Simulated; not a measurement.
# Te2Cl2Ag2B, r2SCAN: a self-consistent calculation at fixed positions

Program: an electronic-structure code (development build), plane waves with its own PAW datasets. The cell is a crystal's, with a point defect. It was generated, and needn't be a real material.

## Input

Lengths are in Å, energies in eV and positions fractional. Keys for the starting density, mixing and convergence are left out.

```yaml
crystal:
  lattice:
    - [2.11658, 3.697495, -0.012329]
    - [-2.173964, 3.730626, -0.020746]
    - [-2.134248, 1.207869, 10.393268]
  atoms:
    - { symbol: Te, position: [0.202857, 0.589954, 0.594062] }
    - { symbol: Te, position: [0.810746, 0.424709, 0.399493] }
    - { symbol: Cl, position: [0.40146, 0.225596, 0.166736] }
    - { symbol: Cl, position: [0.630109, 0.763298, 0.83259] }
    - { symbol: Ag, position: [0.114234, 0.760302, 0.355155] }
    - { symbol: Ag, position: [0.900277, 0.231722, 0.653985] }
    - { symbol: B, position: [0.701906, 0.624982, 0.092509] }
kpoints:
  mp_grid: { grid: [5, 5, 2], shift: [0.5, 0.0, 0.5] }
magnetization:
  spin_polarized: false
scf:
  occupations: { method: fermi_dirac }
  lower_state_search: "off"
hamiltonian:
  pseudopotentials: { kind: paw }
  xc: r2scan
basis:
  ecutwfc: 500
```

## Result

- Free energy: -31514.8143 eV per cell, -4502.1163 eV per atom (its zero depends on the PAW datasets)
- Energy extrapolated to zero smearing: -31514.7383 eV per cell
- Valence electrons: 87
- k-points at the start of the run: 25
- Spin: not polarised

Electrons near each atom are the smooth valence density's integral over a sphere (radii in Å: Te 1.40, Cl 1.28, Ag 1.40, B 1.15). The spheres may overlap, only waves up to 11 Å⁻¹ are summed, and the values aren't ionic charges.

| Atom | Electrons |
|---|---|
| Te 1 | 14.38 |
| Te 2 | 14.43 |
| Cl 3 | 6.14 |
| Cl 4 | 6.11 |
| Ag 5 | 18.51 |
| Ag 6 | 18.33 |
| B 7 | 1.88 |

Long-wave Fourier components of the smooth valence density, as its integral over the cell times exp(-iG·r), in electrons:

| h k l | d, Å | Re | Im |
|---|---|---|---|
| 0 0 1 | 10.403 | -37.4 | -1.31 |
| 0 0 2 | 5.201 | -5.69 | -0.90 |
| 0 1 1 | 3.710 | 23.3 | 0.97 |
| 1 1 0 | 3.692 | 16.2 | -1.74 |
| 1 0 0 | 3.664 | 22.4 | 0.83 |
| 0 1 0 | 3.643 | -16.4 | 1.99 |
| 1 1 1 | 3.606 | -9.84 | 0.01 |
| 1 0 -1 | 3.592 | -15.8 | 1.82 |
| 0 0 3 | 3.467 | 22.9 | -3.23 |
| 1 1 -1 | 3.365 | -26.0 | -1.95 |
| 0 1 2 | 3.362 | -30.0 | 1.74 |
| 1 0 1 | 3.335 | -27.7 | 3.78 |
| 0 1 -1 | 3.219 | 2.96 | -2.10 |
| 1 1 2 | 3.179 | 2.02 | 0.59 |

This state isn't known to be the ground state.
